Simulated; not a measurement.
# Tm4Al4Pd4O16, a composed functional: a self-consistent calculation at fixed positions

Program: an electronic-structure code (development build), plane waves with its own PAW datasets. The cell is disordered. It was generated, and needn't be a real material.

## Input

Lengths are in Å, energies in eV and positions fractional. Keys for the starting density, mixing and convergence are left out.

```yaml
crystal:
  lattice:
    - [8.312801, 0.000723, -0.765954]
    - [-0.467632, 6.605265, 0.419086]
    - [-0.785561, 0.709118, 6.761785]
  atoms:
    - { symbol: Tm, position: [0.77978, 0.488198, 0.452403] }
    - { symbol: Tm, position: [0.265963, 0.790711, 0.253755] }
    - { symbol: Tm, position: [0.490545, 0.533733, 0.027191] }
    - { symbol: Tm, position: [0.308731, 0.117267, 0.839477] }
    - { symbol: Al, position: [0.401154, 0.497089, 0.601338] }
    - { symbol: Al, position: [0.097543, 0.876344, 0.560834] }
    - { symbol: Al, position: [0.062367, 0.248824, 0.482691] }
    - { symbol: Al, position: [0.908052, 0.455356, 0.961905] }
    - { symbol: Pd, position: [0.679509, 0.168315, 0.961888] }
    - { symbol: Pd, position: [0.562347, 0.893545, 0.711648] }
    - { symbol: Pd, position: [0.996364, 0.095804, 0.150463] }
    - { symbol: Pd, position: [0.767974, 0.953654, 0.445442] }
    - { symbol: O, position: [0.653029, 0.579815, 0.735907] }
    - { symbol: O, position: [0.553345, 0.720792, 0.459408] }
    - { symbol: O, position: [0.206896, 0.481988, 0.776505] }
    - { symbol: O, position: [0.155832, 0.339819, 0.007123] }
    - { symbol: O, position: [0.622954, 0.213674, 0.256513] }
    - { symbol: O, position: [0.128024, 0.559066, 0.517611] }
    - { symbol: O, position: [0.148703, 0.424725, 0.23478] }
    - { symbol: O, position: [0.998295, 0.244131, 0.784376] }
    - { symbol: O, position: [0.823365, 0.006658, 0.779359] }
    - { symbol: O, position: [0.417433, 0.096197, 0.448459] }
    - { symbol: O, position: [0.893282, 0.774597, 0.206357] }
    - { symbol: O, position: [0.549515, 0.242182, 0.639626] }
    - { symbol: O, position: [0.016942, 0.598905, 0.71812] }
    - { symbol: O, position: [0.146266, 0.608403, 0.953214] }
    - { symbol: O, position: [0.583921, 0.882601, 0.134281] }
    - { symbol: O, position: [0.479694, 0.354613, 0.386702] }
kpoints:
  mp_grid: { grid: [3, 3, 3], shift: [0.0, 0.0, 0.0] }
magnetization:
  spin_polarized: false
scf:
  occupations: { method: fermi_dirac }
  lower_state_search: "off"
hamiltonian:
  pseudopotentials: { kind: paw }
  xc:
    exchange: { pbe: { weight: 1.0, kappa: 1.099, mu: 0.1863 } }
    correlation: lyp
basis:
  ecutwfc: 420
```

## Result

- Free energy: -90402.3969 eV per cell, -3228.6570 eV per atom (its zero depends on the PAW datasets)
- Energy extrapolated to zero smearing: -90401.4604 eV per cell
- Valence electrons: 272
- k-points at the start of the run: 14
- Spin: not polarised

Electrons near each atom are the smooth valence density's integral over a sphere (radii in Å: Tm 1.40, Al 1.40, Pd 1.40, O 0.95). The spheres may overlap, only waves up to 11 Å⁻¹ are summed, and the values aren't ionic charges.

| Atom | Electrons |
|---|---|
| Tm 1 | 20.76 |
| Tm 2 | 20.84 |
| Tm 3 | 20.82 |
| Tm 4 | 20.92 |
| Al 5 | 2.32 |
| Al 6 | 2.07 |
| Al 7 | 2.22 |
| Al 8 | 2.02 |
| Pd 9 | 17.24 |
| Pd 10 | 17.26 |
| Pd 11 | 17.26 |
| Pd 12 | 17.09 |
| O 13 | 5.52 |
| O 14 | 5.55 |
| O 15 | 5.56 |
| O 16 | 5.52 |
| O 17 | 5.46 |
| O 18 | 5.58 |
| O 19 | 5.51 |
| O 20 | 5.47 |
| O 21 | 5.38 |
| O 22 | 5.40 |
| O 23 | 5.42 |
| O 24 | 5.52 |
| O 25 | 5.61 |
| O 26 | 5.54 |
| O 27 | 5.42 |
| O 28 | 5.50 |

Long-wave Fourier components of the smooth valence density, as its integral over the cell times exp(-iG·r), in electrons:

| h k l | d, Å | Re | Im |
|---|---|---|---|
| 1 0 0 | 8.164 | -27.0 | 11.3 |
| 0 0 1 | 6.610 | 7.52 | -3.46 |
| 0 1 0 | 6.529 | 6.96 | -6.89 |
| 1 0 -1 | 5.712 | -3.16 | -14.7 |
| 1 -1 0 | 5.206 | -8.94 | 16.7 |
| 0 1 1 | 5.074 | 24.4 | -19.0 |
| 1 1 0 | 4.998 | 1.41 | 3.76 |
| 1 -1 -1 | 4.712 | 13.7 | 19.0 |
| 1 0 1 | 4.707 | -4.76 | -44.3 |
| 0 1 -1 | 4.309 | -13.4 | -25.9 |
| 2 0 0 | 4.082 | -11.2 | -20.7 |
| 1 1 1 | 3.995 | 22.7 | -41.4 |
| 1 1 -1 | 3.978 | 26.9 | 48.3 |
| 2 0 -1 | 3.823 | 11.5 | -17.9 |

This state isn't known to be the ground state.
